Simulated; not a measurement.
# RbGaH4, CAM-B3LYP: a self-consistent calculation at fixed positions

Program: an electronic-structure code (development build), plane waves with its own PAW datasets. The cell is a known structure type with other elements put in, at an estimated volume. It was generated, and needn't be a real material.

## Input

Lengths are in Å, energies in eV and positions fractional. Keys for the starting density, mixing and convergence are left out.

```yaml
crystal:
  lattice:
    - [2.792254, 2.670741, 0.0]
    - [2.792254, -2.670741, 0.0]
    - [0.0, 0.0, -4.06757]
  atoms:
    - { symbol: Rb, position: [0.0, 0.0, 0.0] }
    - { symbol: Ga, position: [0.5, 0.5, 0.5] }
    - { symbol: H, position: [0.501, 0.259, 0.673] }
    - { symbol: H, position: [0.499, 0.741, 0.673] }
    - { symbol: H, position: [0.259, 0.501, 0.327] }
    - { symbol: H, position: [0.741, 0.499, 0.327] }
kpoints:
  mp_grid: { grid: [3, 3, 3], shift: [0, 0, 0] }
magnetization:
  spin_polarized: false
scf:
  occupations: { method: methfessel_paxton, width: 0.0205 }
hamiltonian:
  pseudopotentials: { kind: paw }
  xc: cam_b3lyp
basis:
  ecutwfc: 420
```

## Result

The hybrid ran on the mesh above. Its free energy and density were then corrected to a 5×5×5 mesh, by adding the change that a BLYP run showed between the two meshes.

- Free energy: -7131.8287 eV per cell, -1188.6381 eV per atom (its zero depends on the PAW datasets)
- Valence electrons: 26
- k-points at the start of the run: 8
- Spin: not polarised

Electrons near each atom are the smooth valence density's integral over a sphere (radii in Å: Rb 1.40, Ga 1.40, H 0.66). The spheres may overlap, only waves up to 11 Å⁻¹ are summed, and the values aren't ionic charges.

| Atom | Electrons |
|---|---|
| Rb 1 | 7.53 |
| Ga 2 | 14.59 |
| H 3 | 1.04 |
| H 4 | 1.04 |
| H 5 | 1.04 |
| H 6 | 1.04 |

Long-wave Fourier components of the smooth valence density, as its integral over the cell times exp(-iG·r), in electrons:

| h k l | d, Å | Re | Im |
|---|---|---|---|
| 0 0 1 | 4.068 | -6.49 | 0.00 |
| 1 0 0 | 3.860 | -6.73 | 0.00 |
| 0 1 0 | 3.860 | -6.73 | 0.00 |
| 0 1 1 | 2.800 | 13.3 | 1.32 |
| 0 1 -1 | 2.800 | 13.3 | -1.32 |
| 1 0 1 | 2.800 | 13.3 | -1.32 |
| 1 0 -1 | 2.800 | 13.3 | 1.32 |
| 1 1 0 | 2.792 | 12.7 | 0.00 |
| 1 -1 0 | 2.671 | 12.2 | 0.00 |
| 1 1 1 | 2.302 | -5.02 | 0.00 |
| 1 1 -1 | 2.302 | -5.02 | 0.00 |
| 1 -1 1 | 2.232 | -5.00 | 0.00 |
| 1 -1 -1 | 2.232 | -5.00 | 0.00 |
| 0 0 2 | 2.034 | 7.67 | 0.00 |

This state isn't known to be the ground state.
